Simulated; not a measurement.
# Sr2F8Cu2, r2SCAN: a self-consistent calculation at fixed positions

Program: an electronic-structure code (development build), plane waves with its own PAW datasets. The cell is strained, with displaced atoms. It was generated, and needn't be a real material.

## Input

Lengths are in Å, energies in eV and positions fractional. Keys for the starting density, mixing and convergence are left out.

```yaml
crystal:
  lattice:
    - [-0.231089, 5.752652, -0.166598]
    - [5.819957, -0.231089, -0.029625]
    - [2.822448, 2.918315, -5.482924]
  atoms:
    - { symbol: Sr, position: [0.253377, 0.271187, 0.4764] }
    - { symbol: Sr, position: [0.719743, 0.736393, 0.50395] }
    - { symbol: F, position: [0.776684, 0.285654, 0.758338] }
    - { symbol: F, position: [0.279923, 0.464968, 0.737333] }
    - { symbol: F, position: [0.465637, 0.949537, 0.765291] }
    - { symbol: F, position: [0.97081, 0.765286, 0.75876] }
    - { symbol: F, position: [0.714688, 0.534533, 0.229215] }
    - { symbol: F, position: [0.247618, 0.720543, 0.23956] }
    - { symbol: F, position: [0.075853, 0.237058, 0.230809] }
    - { symbol: F, position: [0.544471, 0.06226, 0.254261] }
    - { symbol: Cu, position: [0.486854, 0.018044, 0.987206] }
    - { symbol: Cu, position: [0.005937, 0.482009, 0.990387] }
kpoints:
  mp_grid: { grid: [4, 4, 4], shift: [0.5, 0.0, 0.0] }
magnetization:
  spin_polarized: false
scf:
  occupations: { method: cold, width: 0.1743 }
  lower_state_search: "off"
hamiltonian:
  pseudopotentials: { kind: paw }
  xc: r2scan
basis:
  ecutwfc: 500
```

## Result

- Free energy: -26861.6648 eV per cell, -2238.4721 eV per atom (its zero depends on the PAW datasets)
- Energy extrapolated to zero smearing: -26861.6344 eV per cell
- Valence electrons: 114
- k-points at the start of the run: 32
- Spin: not polarised

Electrons near each atom are the smooth valence density's integral over a sphere (radii in Å: Sr 1.40, F 0.96, Cu 1.40). The spheres may overlap, only waves up to 11 Å⁻¹ are summed, and the values aren't ionic charges.

| Atom | Electrons |
|---|---|
| Sr 1 | 8.02 |
| Sr 2 | 7.97 |
| F 3 | 6.79 |
| F 4 | 6.79 |
| F 5 | 6.76 |
| F 6 | 6.73 |
| F 7 | 6.75 |
| F 8 | 6.79 |
| F 9 | 6.74 |
| F 10 | 6.72 |
| Cu 11 | 19.90 |
| Cu 12 | 19.16 |

Long-wave Fourier components of the smooth valence density, as the integral over the cell of the density times exp(-iG·r), in electrons:

| h k l | d, Å | Re | Im |
|---|---|---|---|
| 0 0 1 | 5.378 | 22.1 | 1.49 |
| 1 0 1 | 5.186 | -0.11 | 0.36 |
| 0 1 1 | 5.138 | -1.38 | -3.23 |
| 0 1 0 | 5.080 | -3.57 | -4.20 |
| 1 0 0 | 4.939 | -3.31 | -3.68 |
| 1 -1 0 | 4.253 | -34.1 | 0.63 |
| 1 1 1 | 3.924 | -33.2 | -2.75 |
| 1 -1 1 | 3.392 | -40.4 | -6.89 |
| 1 -1 -1 | 3.283 | -40.2 | 1.88 |
| 1 1 2 | 3.248 | -39.7 | -7.88 |
| 1 0 2 | 3.123 | 1.33 | -2.23 |
| 1 1 0 | 3.098 | -39.9 | -1.19 |
| 0 1 2 | 3.069 | 1.78 | 1.24 |
| 0 1 -1 | 3.032 | 3.26 | -3.47 |

This state isn't known to be the ground state.
